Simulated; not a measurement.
# Na2O2Cl2H2, HSE06: a self-consistent calculation at fixed positions

Program: an electronic-structure code (development build), plane waves with its own PAW datasets. The cell is a known structure type with other elements put in, then strained and with its atoms displaced. It was generated, and needn't be a real material.

## Input

Lengths are in Å, energies in eV and positions fractional. Keys for the starting density, mixing and convergence are left out.

```yaml
crystal:
  lattice:
    - [3.644905, -0.018217, -0.049708]
    - [-1.838228, 3.252058, 0.035591]
    - [-0.138763, 0.034609, 9.942229]
  atoms:
    - { symbol: Na, position: [0.318906, 0.665027, 0.007328] }
    - { symbol: Na, position: [0.632865, 0.325845, 0.507358] }
    - { symbol: O, position: [0.020711, 0.003569, 0.095086] }
    - { symbol: O, position: [0.994194, 0.988754, 0.590649] }
    - { symbol: Cl, position: [0.342226, 0.662552, 0.343852] }
    - { symbol: Cl, position: [0.681242, 0.343172, 0.844365] }
    - { symbol: H, position: [0.995295, 0.001226, 0.177424] }
    - { symbol: H, position: [0.015099, 0.001496, 0.679445] }
kpoints:
  mp_grid: { grid: [5, 4, 1], shift: [0, 0, 0] }
magnetization:
  spin_polarized: false
scf:
  occupations: { method: gaussian, width: 0.2787 }
hamiltonian:
  pseudopotentials: { kind: paw }
  xc: hse06
basis:
  ecutwfc: 420
```

## Result

The hybrid ran on the mesh above. Its free energy and density were then corrected to a 6×6×2 mesh, by adding the change that a PBE run showed between the two meshes.

- Free energy: -6298.7397 eV per cell, -787.3425 eV per atom (its zero depends on the PAW datasets)
- Valence electrons: 46
- k-points at the start of the run: 11
- Spin: not polarised

Electrons near each atom are the smooth valence density's integral over a sphere (radii in Å: Na 1.40, O 0.95, Cl 1.28, H 0.66). The spheres may overlap, only waves up to 11 Å⁻¹ are summed, and the values aren't ionic charges.

| Atom | Electrons |
|---|---|
| Na 1 | 8.46 |
| Na 2 | 8.48 |
| O 3 | 5.85 |
| O 4 | 5.80 |
| Cl 5 | 6.07 |
| Cl 6 | 6.08 |
| H 7 | 1.52 |
| H 8 | 1.31 |

Long-wave Fourier components of the smooth valence density, as its integral over the cell times exp(-iG·r), in electrons:

| h k l | d, Å | Re | Im |
|---|---|---|---|
| 0 0 1 | 9.939 | -0.06 | -0.14 |
| 0 0 2 | 4.970 | 14.9 | -2.62 |
| 0 0 3 | 3.313 | -0.40 | 0.08 |
| 0 1 0 | 3.243 | -0.25 | 0.09 |
| 1 -1 0 | 3.190 | 0.54 | -1.29 |
| 1 0 0 | 3.164 | -0.68 | -1.35 |
| 0 1 1 | 3.089 | 4.84 | 7.87 |
| 0 1 -1 | 3.077 | -5.81 | 8.21 |
| 1 -1 -1 | 3.062 | -7.27 | 8.44 |
| 1 0 -1 | 3.033 | 7.82 | -8.42 |
| 1 -1 1 | 3.014 | 3.80 | 7.70 |
| 1 0 1 | 2.997 | -4.04 | -7.98 |
| 0 1 2 | 2.724 | -2.10 | -11.0 |
| 1 -1 -2 | 2.719 | -1.27 | 9.51 |

This state isn't known to be the ground state.
